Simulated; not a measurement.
# Cu6Se4, PBE: a self-consistent calculation at fixed positions

Program: an electronic-structure code (development build), plane waves with its own PAW datasets. The cell is strained, with displaced atoms. It was generated, and needn't be a real material.

## Input

Lengths are in Å, energies in eV and positions fractional. Keys for the starting density, mixing and convergence are left out.

```yaml
crystal:
  lattice:
    - [6.483713, -0.067549, -0.025098]
    - [-0.067549, 6.484638, 0.024856]
    - [-0.016306, 0.016149, 4.171152]
  atoms:
    - { symbol: Cu, position: [0.011159, 0.015788, 0.967079] }
    - { symbol: Cu, position: [0.505446, 0.535546, 0.96811] }
    - { symbol: Cu, position: [0.353, 0.870081, 0.237294] }
    - { symbol: Cu, position: [0.82799, 0.629137, 0.723151] }
    - { symbol: Cu, position: [0.615074, 0.198156, 0.315326] }
    - { symbol: Cu, position: [0.130474, 0.374006, 0.852285] }
    - { symbol: Se, position: [0.204971, 0.737407, 0.796378] }
    - { symbol: Se, position: [0.720509, 0.810724, 0.326013] }
    - { symbol: Se, position: [0.768323, 0.255014, 0.834923] }
    - { symbol: Se, position: [0.294574, 0.252926, 0.190365] }
kpoints:
  mp_grid: { grid: [3, 3, 4], shift: [0.5, 0.5, 0.0] }
magnetization:
  spin_polarized: false
scf:
  occupations: { method: fermi_dirac }
  lower_state_search: "off"
hamiltonian:
  pseudopotentials: { kind: paw }
  xc: pbe
basis:
  ecutwfc: 420
```

## Result

- Free energy: -61625.8156 eV per cell, -6162.5816 eV per atom (its zero depends on the PAW datasets)
- Energy extrapolated to zero smearing: -61625.7056 eV per cell
- Valence electrons: 178
- k-points at the start of the run: 19
- Spin: not polarised

Electrons near each atom are the smooth valence density's integral over a sphere (radii in Å: Cu 1.40, Se 1.40). The spheres may overlap, only waves up to 11 Å⁻¹ are summed, and the values aren't ionic charges.

| Atom | Electrons |
|---|---|
| Cu 1 | 18.68 |
| Cu 2 | 18.59 |
| Cu 3 | 18.73 |
| Cu 4 | 18.81 |
| Cu 5 | 18.94 |
| Cu 6 | 19.31 |
| Se 7 | 15.32 |
| Se 8 | 15.17 |
| Se 9 | 15.33 |
| Se 10 | 15.82 |

Long-wave Fourier components of the smooth valence density, as its integral over the cell times exp(-iG·r), in electrons:

| h k l | d, Å | Re | Im |
|---|---|---|---|
| 0 1 0 | 6.483 | -2.97 | -2.51 |
| 1 0 0 | 6.482 | -4.58 | 0.43 |
| 1 -1 0 | 4.633 | 5.84 | -3.55 |
| 1 1 0 | 4.537 | 8.86 | -2.87 |
| 0 0 1 | 4.171 | 42.8 | 4.48 |
| 0 1 1 | 3.520 | -15.4 | -51.1 |
| 1 0 -1 | 3.520 | 17.1 | -66.6 |
| 0 1 -1 | 3.496 | -0.92 | 27.1 |
| 1 0 1 | 3.495 | 3.68 | 23.4 |
| 0 2 0 | 3.242 | -27.9 | 3.65 |
| 2 0 0 | 3.241 | -22.8 | -7.69 |
| 1 -1 -1 | 3.117 | 26.0 | 14.1 |
| 1 -1 1 | 3.083 | 20.0 | 12.4 |
| 1 1 -1 | 3.071 | 23.8 | -22.3 |

This state isn't known to be the ground state.
